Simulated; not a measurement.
# Ir2Y2, PBE: a self-consistent calculation at fixed positions

Program: an electronic-structure code (development build), plane waves with its own PAW datasets. The cell matches entry 1523282 of the Crystallography Open Database, at 0.981 times its volume per atom.

## Input

Lengths are in Å, energies in eV and positions fractional. Keys for the starting density, mixing and convergence are left out.

```yaml
crystal:
  lattice:
    - [3.378037, 3.378037, 0.0]
    - [0.0, 3.378037, 3.378037]
    - [3.378037, 0.0, 3.378037]
  atoms:
    - { symbol: Ir, position: [0.0, 0.0, 0.0] }
    - { symbol: Ir, position: [0.5, 0.5, 0.5] }
    - { symbol: "Y", position: [0.25, 0.25, 0.25] }
    - { symbol: "Y", position: [0.75, 0.75, 0.75] }
kpoints:
  mp_grid: { grid: [5, 5, 5], shift: [0.0, 0.0, 0.0] }
magnetization:
  spin_polarized: true
  magnetic_field: 7.17
scf:
  occupations: { method: methfessel_paxton, width: 0.121 }
hamiltonian:
  pseudopotentials: { kind: paw }
  xc: pbe
basis:
  ecutwfc: 420
```

## Result

- Free energy: -31570.9441 eV per cell, -7892.7360 eV per atom (its zero depends on the PAW datasets)
- Energy extrapolated to zero smearing: -31570.9422 eV per cell
- Valence electrons: 56
- k-points at the start of the run: 10
- Spin: collinear
- Total spin moment of the cell: about 0.1 μB

Electrons near each atom are the smooth valence density's integral over a sphere (radii in Å: Ir 1.40, Y 1.40). The spheres may overlap, only waves up to 11 Å⁻¹ are summed, and the values aren't ionic charges. The spin moments are the program's own, from other spheres that don't overlap.

| Atom | Electrons | Spin moment, μB |
|---|---|---|
| Ir 1 | 15.97 | 0.04 |
| Ir 2 | 15.97 | 0.04 |
| Y 3 | 9.12 | 0.00 |
| Y 4 | 9.12 | 0.00 |

Long-wave Fourier components of the smooth valence density, as its integral over the cell times exp(-iG·r), in electrons:

| h k l | d, Å | Re | Im |
|---|---|---|---|
| 0 1 1 | 3.378 | 10.2 | 0.00 |
| 1 0 1 | 3.378 | 10.2 | 0.00 |
| 1 1 0 | 3.378 | 10.2 | 0.00 |
| 0 1 -1 | 2.389 | 22.9 | 0.00 |
| 1 0 -1 | 2.389 | 22.9 | 0.00 |
| 1 1 2 | 2.389 | 22.9 | 0.00 |
| 1 -1 0 | 2.389 | 22.9 | 0.00 |
| 1 2 1 | 2.389 | 22.9 | 0.00 |
| 2 1 1 | 2.389 | 22.9 | 0.00 |
| 0 0 2 | 1.950 | 5.27 | 0.00 |
| 0 2 0 | 1.950 | 5.27 | 0.00 |
| 2 0 0 | 1.950 | 5.27 | 0.00 |
| 2 2 2 | 1.950 | 5.27 | 0.00 |
| 0 2 2 | 1.689 | 11.5 | 0.00 |

This state isn't known to be the ground state.
